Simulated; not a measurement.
# Co2Be4S8, r2SCAN: a self-consistent calculation at fixed positions

Program: an electronic-structure code (development build), plane waves with its own PAW datasets. The cell is disordered. It was generated, and needn't be a real material.

## Input

Lengths are in Å, energies in eV and positions fractional. Keys for the starting density, mixing and convergence are left out.

```yaml
crystal:
  lattice:
    - [6.937723, -0.50771, -0.675523]
    - [-1.194317, 6.320972, -1.195725]
    - [-1.104579, 0.55855, 5.573061]
  atoms:
    - { symbol: Co, position: [0.340145, 0.117297, 0.452792] }
    - { symbol: Co, position: [0.99171, 0.566882, 0.051684] }
    - { symbol: Be, position: [0.346728, 0.707417, 0.440675] }
    - { symbol: Be, position: [0.996822, 0.162983, 0.113934] }
    - { symbol: Be, position: [0.180686, 0.072975, 0.829029] }
    - { symbol: Be, position: [0.814114, 0.848063, 0.800936] }
    - { symbol: S, position: [0.694656, 0.410323, 0.440394] }
    - { symbol: S, position: [0.863806, 0.093013, 0.479346] }
    - { symbol: S, position: [0.608806, 0.091611, 0.038604] }
    - { symbol: S, position: [0.338904, 0.414304, 0.126505] }
    - { symbol: S, position: [0.012, 0.744365, 0.508534] }
    - { symbol: S, position: [0.66123, 0.735247, 0.199053] }
    - { symbol: S, position: [0.317661, 0.73949, 0.88337] }
    - { symbol: S, position: [0.567691, 0.434473, 0.836152] }
kpoints:
  mp_grid: { grid: [3, 3, 4], shift: [0.0, 0.0, 0.5] }
magnetization:
  spin_polarized: false
scf:
  occupations: { method: fermi_dirac }
  lower_state_search: "off"
hamiltonian:
  pseudopotentials: { kind: paw }
  xc: r2scan
basis:
  ecutwfc: 500
```

## Result

- Free energy: -17867.3388 eV per cell, -1276.2385 eV per atom (its zero depends on the PAW datasets)
- Energy extrapolated to zero smearing: -17867.1262 eV per cell
- Valence electrons: 90
- k-points at the start of the run: 18
- Spin: not polarised

Electrons near each atom are the smooth valence density's integral over a sphere (radii in Å: Co 1.39, Be 1.31, S 1.32). The spheres may overlap, only waves up to 11 Å⁻¹ are summed, and the values aren't ionic charges.

| Atom | Electrons |
|---|---|
| Co 1 | 16.01 |
| Co 2 | 16.03 |
| Be 3 | 1.22 |
| Be 4 | 1.40 |
| Be 5 | 1.36 |
| Be 6 | 1.26 |
| S 7 | 5.07 |
| S 8 | 5.14 |
| S 9 | 5.11 |
| S 10 | 5.21 |
| S 11 | 5.18 |
| S 12 | 5.21 |
| S 13 | 5.18 |
| S 14 | 5.09 |

Long-wave Fourier components of the smooth valence density, as its integral over the cell times exp(-iG·r), in electrons:

| h k l | d, Å | Re | Im |
|---|---|---|---|
| 1 0 0 | 6.452 | -0.01 | -4.91 |
| 0 1 0 | 6.311 | -5.81 | -1.34 |
| 0 0 1 | 5.414 | 2.20 | -12.1 |
| 1 -1 0 | 5.243 | -7.31 | -21.5 |
| 1 0 -1 | 4.990 | 8.18 | 7.65 |
| 0 1 -1 | 4.392 | -20.7 | 12.0 |
| 1 -1 -1 | 4.086 | -11.9 | 12.4 |
| 1 1 0 | 4.020 | -16.1 | 6.29 |
| 0 1 1 | 3.875 | -24.3 | 14.7 |
| 1 1 -1 | 3.762 | -4.88 | -4.29 |
| 1 0 1 | 3.625 | 9.94 | 4.79 |
| 1 -1 1 | 3.512 | -15.1 | 11.7 |
| 2 0 -1 | 3.257 | 13.5 | -12.4 |
| 2 -1 0 | 3.233 | -21.2 | -0.22 |

This state isn't known to be the ground state.
